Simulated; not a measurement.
# In8Co4, PBE: a self-consistent calculation at fixed positions

Program: an electronic-structure code (development build), plane waves with its own PAW datasets. The cell is strained, with displaced atoms. It was generated, and needn't be a real material.

## Input

Lengths are in Å, energies in eV and positions fractional. Keys for the starting density, mixing and convergence are left out.

```yaml
crystal:
  lattice:
    - [-4.915161, -0.030455, 2.662843]
    - [-0.039195, 0.014226, 5.255918]
    - [0.05171, 8.954815, 2.65199]
  atoms:
    - { symbol: In, position: [0.746059, 0.555157, 0.43089] }
    - { symbol: In, position: [0.762234, 0.689927, 0.066686] }
    - { symbol: In, position: [0.268968, 0.434257, 0.592036] }
    - { symbol: In, position: [0.226162, 0.287546, 0.909783] }
    - { symbol: In, position: [0.09033, 0.958678, 0.250416] }
    - { symbol: In, position: [0.46079, 0.313516, 0.224041] }
    - { symbol: In, position: [0.914244, 0.019068, 0.761767] }
    - { symbol: In, position: [0.558079, 0.716751, 0.744016] }
    - { symbol: Co, position: [0.748911, 0.232026, 0.008616] }
    - { symbol: Co, position: [0.741362, 0.993755, 0.521757] }
    - { symbol: Co, position: [0.233579, 0.748544, 0.993113] }
    - { symbol: Co, position: [0.241026, 0.009829, 0.520795] }
kpoints:
  mp_grid: { grid: [4, 4, 2], shift: [0.5, 0.5, 0.0] }
magnetization:
  spin_polarized: false
scf:
  occupations: { method: fermi_dirac }
  lower_state_search: "off"
hamiltonian:
  pseudopotentials: { kind: paw }
  xc: pbe
basis:
  ecutwfc: 420
```

## Result

- Free energy: -65285.9855 eV per cell, -5440.4988 eV per atom (its zero depends on the PAW datasets)
- Energy extrapolated to zero smearing: -65285.8078 eV per cell
- Valence electrons: 172
- k-points at the start of the run: 16
- Spin: not polarised

Electrons near each atom are the smooth valence density's integral over a sphere (radii in Å: In 1.40, Co 1.39). The spheres may overlap, only waves up to 11 Å⁻¹ are summed, and the values aren't ionic charges.

| Atom | Electrons |
|---|---|
| In 1 | 11.45 |
| In 2 | 11.53 |
| In 3 | 11.54 |
| In 4 | 11.53 |
| In 5 | 11.43 |
| In 6 | 11.56 |
| In 7 | 11.60 |
| In 8 | 11.59 |
| Co 9 | 16.70 |
| Co 10 | 16.57 |
| Co 11 | 16.66 |
| Co 12 | 16.56 |

Long-wave Fourier components of the smooth valence density, as its integral over the cell times exp(-iG·r), in electrons:

| h k l | d, Å | Re | Im |
|---|---|---|---|
| 0 0 1 | 8.947 | 2.77 | 7.41 |
| 1 0 0 | 4.895 | 0.25 | 1.13 |
| 1 1 0 | 4.511 | 21.1 | 2.42 |
| 1 1 1 | 4.506 | 21.6 | -1.11 |
| 0 0 2 | 4.473 | 40.1 | -10.4 |
| 0 1 1 | 4.471 | -20.7 | 4.07 |
| 0 1 0 | 4.444 | 20.2 | 0.64 |
| 1 0 -1 | 4.323 | 0.04 | -0.40 |
| 1 0 1 | 4.266 | 7.65 | 0.34 |
| 1 1 -1 | 3.676 | 17.9 | 8.99 |
| 1 1 2 | 3.667 | 10.9 | -1.31 |
| 0 1 2 | 3.666 | 8.08 | -3.31 |
| 0 1 -1 | 3.622 | -12.7 | -5.46 |
| 1 0 -2 | 3.328 | 1.55 | -2.41 |

This state isn't known to be the ground state.
